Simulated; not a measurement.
# Ta2C2, a composed functional: a self-consistent calculation at fixed positions

Program: an electronic-structure code (development build), plane waves with its own PAW datasets. The cell is disordered. It was generated, and needn't be a real material.

## Input

Lengths are in Å, energies in eV and positions fractional. Keys for the starting density, mixing and convergence are left out.

```yaml
crystal:
  lattice:
    - [4.068438, 0.959411, 0.536478]
    - [0.179628, 3.594179, 0.269988]
    - [-0.489319, -0.165863, 3.212393]
  atoms:
    - { symbol: Ta, position: [0.788922, 0.995421, 0.269185] }
    - { symbol: Ta, position: [0.205051, 0.373256, 0.98971] }
    - { symbol: C, position: [0.369849, 0.684396, 0.505768] }
    - { symbol: C, position: [0.779584, 0.493467, 0.59505] }
kpoints:
  mp_grid: { grid: [5, 5, 6], shift: [0.0, 0.5, 0.5] }
magnetization:
  spin_polarized: false
scf:
  occupations: { method: methfessel_paxton, width: 0.2418 }
  lower_state_search: "off"
hamiltonian:
  pseudopotentials: { kind: paw }
  xc: { exchange: pbe, correlation: lda }
basis:
  ecutwfc: 420
```

## Result

- Free energy: -20541.5473 eV per cell, -5135.3868 eV per atom (its zero depends on the PAW datasets)
- Energy extrapolated to zero smearing: -20541.5470 eV per cell
- Valence electrons: 34
- k-points at the start of the run: 75
- Spin: not polarised

Electrons near each atom are the smooth valence density's integral over a sphere (radii in Å: Ta 1.40, C 1.06). The spheres may overlap, only waves up to 11 Å⁻¹ are summed, and the values aren't ionic charges.

| Atom | Electrons |
|---|---|
| Ta 1 | 11.76 |
| Ta 2 | 11.76 |
| C 3 | 3.89 |
| C 4 | 4.13 |

Long-wave Fourier components of the smooth valence density, as its integral over the cell times exp(-iG·r), in electrons:

| h k l | d, Å | Re | Im |
|---|---|---|---|
| 1 0 0 | 4.038 | 3.13 | 0.81 |
| 0 1 0 | 3.459 | -1.52 | -2.89 |
| 0 0 1 | 3.251 | 1.71 | -5.21 |
| 1 1 0 | 3.099 | -2.61 | 6.77 |
| 1 0 -1 | 2.579 | -2.15 | -5.08 |
| 1 0 1 | 2.488 | 6.56 | -6.75 |
| 0 1 1 | 2.400 | -1.46 | -11.2 |
| 0 1 -1 | 2.339 | -2.06 | 1.00 |
| 1 -1 0 | 2.320 | 2.21 | 8.23 |
| 1 1 -1 | 2.249 | -10.4 | 4.66 |
| 1 1 1 | 2.237 | -0.17 | 2.10 |
| 2 0 0 | 2.019 | -7.31 | 1.75 |
| 2 1 0 | 2.011 | -2.20 | 3.83 |
| 1 -1 -1 | 1.924 | -1.31 | 3.19 |

This state isn't known to be the ground state.
